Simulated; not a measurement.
# Ge2Ag2La2, PBEsol: a self-consistent calculation at fixed positions

Program: an electronic-structure code (development build), plane waves with its own PAW datasets. The cell matches entry 1509369 of the Crystallography Open Database, at 1.019 times its volume per atom.

## Input

Lengths are in Å, energies in eV and positions fractional. Keys for the starting density, mixing and convergence are left out.

```yaml
crystal:
  lattice:
    - [2.293914, 3.973176, 0.0]
    - [-2.293914, 3.973176, 0.0]
    - [0.0, 0.0, 7.947359]
  atoms:
    - { symbol: Ge, position: [0.3333, 0.3334, 0.4582] }
    - { symbol: Ge, position: [0.6666, 0.6667, 0.9582] }
    - { symbol: Ag, position: [0.3333, 0.3334, 0.0014] }
    - { symbol: Ag, position: [0.6666, 0.6667, 0.5014] }
    - { symbol: La, position: [0.0, 0.0, 0.25] }
    - { symbol: La, position: [0.0, 0.0, 0.75] }
kpoints:
  mp_grid: { grid: [5, 5, 3], shift: [0.0, 0.0, 0.5] }
magnetization:
  spin_polarized: false
scf:
  occupations: { method: fermi_dirac }
  lower_state_search: "off"
hamiltonian:
  pseudopotentials: { kind: paw }
  xc: pbesol
basis:
  ecutwfc: 420
```

## Result

- Free energy: -35877.9712 eV per cell, -5979.6619 eV per atom (its zero depends on the PAW datasets)
- Energy extrapolated to zero smearing: -35877.9532 eV per cell
- Valence electrons: 88
- k-points at the start of the run: 24
- Spin: not polarised

Electrons near each atom are the smooth valence density's integral over a sphere (radii in Å: Ge 1.40, Ag 1.40, La 1.40). The spheres may overlap, only waves up to 11 Å⁻¹ are summed, and the values aren't ionic charges.

| Atom | Electrons |
|---|---|
| Ge 1 | 12.96 |
| Ge 2 | 12.96 |
| Ag 3 | 18.17 |
| Ag 4 | 18.17 |
| La 5 | 8.18 |
| La 6 | 8.18 |

Long-wave Fourier components of the smooth valence density, as the integral over the cell of the density times exp(-iG·r), in electrons:

| h k l | d, Å | Re | Im |
|---|---|---|---|
| 0 0 2 | 3.974 | 37.2 | 10.7 |
| 1 1 0 | 3.973 | -14.3 | 0.00 |
| 0 1 0 | 3.973 | -14.3 | 0.01 |
| 1 0 0 | 3.973 | -14.3 | -0.01 |
| 1 1 1 | 3.554 | 5.05 | 6.59 |
| 1 1 -1 | 3.554 | -5.05 | 6.59 |
| 0 1 1 | 3.554 | -5.05 | -6.58 |
| 0 1 -1 | 3.554 | 5.05 | -6.59 |
| 1 0 1 | 3.554 | -5.05 | -6.59 |
| 1 0 -1 | 3.554 | 5.05 | -6.58 |
| 1 1 2 | 2.810 | -27.0 | -4.46 |
| 1 1 -2 | 2.810 | -27.0 | 4.46 |
| 0 1 2 | 2.810 | -27.0 | -4.46 |
| 0 1 -2 | 2.810 | -27.0 | 4.47 |

This state isn't known to be the ground state.
